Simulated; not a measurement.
# Se8Lu3Hg2, PBE: a self-consistent calculation at fixed positions

Program: an electronic-structure code (development build), plane waves with its own PAW datasets. The cell is a crystal's, with a point defect. It was generated, and needn't be a real material.

## Input

Lengths are in Å, energies in eV and positions fractional. Keys for the starting density, mixing and convergence are left out.

```yaml
crystal:
  lattice:
    - [0.270786, 5.724344, 5.736394]
    - [6.024745, 0.145556, 5.861624]
    - [5.873094, 5.697922, 0.297208]
  atoms:
    - { symbol: Se, position: [0.370064, 0.374587, 0.384943] }
    - { symbol: Se, position: [0.382853, 0.885331, 0.864872] }
    - { symbol: Se, position: [0.37205, 0.362438, 0.880467] }
    - { symbol: Se, position: [0.842272, 0.382209, 0.894451] }
    - { symbol: Se, position: [0.867728, 0.394155, 0.375979] }
    - { symbol: Se, position: [0.884599, 0.847341, 0.863054] }
    - { symbol: Se, position: [0.394765, 0.858577, 0.380689] }
    - { symbol: Se, position: [0.862839, 0.888342, 0.36706] }
    - { symbol: Lu, position: [0.624417, 0.659584, 0.592633] }
    - { symbol: Lu, position: [0.125217, 0.633633, 0.627643] }
    - { symbol: Lu, position: [0.605954, 0.627435, 0.135045] }
    - { symbol: Hg, position: [0.978655, 0.004991, 0.00296] }
    - { symbol: Hg, position: [0.253783, 0.243525, 0.262281] }
kpoints:
  mp_grid: { grid: [3, 3, 3], shift: [0.5, 0.5, 0.0] }
magnetization:
  spin_polarized: false
scf:
  occupations: { method: fermi_dirac }
  lower_state_search: "off"
hamiltonian:
  pseudopotentials: { kind: paw }
  xc: pbe
basis:
  ecutwfc: 420
```

## Result

- Free energy: -115586.5796 eV per cell, -8891.2754 eV per atom (its zero depends on the PAW datasets)
- Energy extrapolated to zero smearing: -115586.4164 eV per cell
- Valence electrons: 243
- k-points at the start of the run: 14
- Spin: not polarised

Electrons near each atom are the smooth valence density's integral over a sphere (radii in Å: Se 1.40, Lu 1.40, Hg 1.40). The spheres may overlap, only waves up to 11 Å⁻¹ are summed, and the values aren't ionic charges.

| Atom | Electrons |
|---|---|
| Se 1 | 14.97 |
| Se 2 | 14.94 |
| Se 3 | 14.97 |
| Se 4 | 15.07 |
| Se 5 | 15.00 |
| Se 6 | 15.00 |
| Se 7 | 15.26 |
| Se 8 | 15.17 |
| Lu 9 | 22.92 |
| Lu 10 | 22.81 |
| Lu 11 | 22.83 |
| Hg 12 | 18.75 |
| Hg 13 | 18.76 |

Long-wave Fourier components of the smooth valence density, as its integral over the cell times exp(-iG·r), in electrons:

| h k l | d, Å | Re | Im |
|---|---|---|---|
| 1 1 1 | 6.853 | 1.73 | 2.37 |
| 0 1 0 | 6.622 | -26.8 | 35.7 |
| 1 0 0 | 6.439 | -4.77 | 2.32 |
| 0 0 1 | 6.394 | -3.60 | -6.05 |
| 0 1 1 | 5.801 | -2.27 | -22.5 |
| 1 1 0 | 5.637 | -5.30 | -19.6 |
| 1 0 1 | 5.636 | 7.29 | 25.8 |
| 1 2 1 | 4.199 | 51.2 | -4.52 |
| 1 1 2 | 4.081 | 11.0 | -13.2 |
| 2 1 1 | 4.045 | 9.27 | 10.1 |
| 1 -1 0 | 4.004 | 49.1 | 3.53 |
| 0 1 -1 | 3.928 | 47.4 | -11.6 |
| 1 0 -1 | 3.902 | 9.10 | -2.54 |
| 1 2 2 | 3.583 | 29.3 | -26.0 |

This state isn't known to be the ground state.
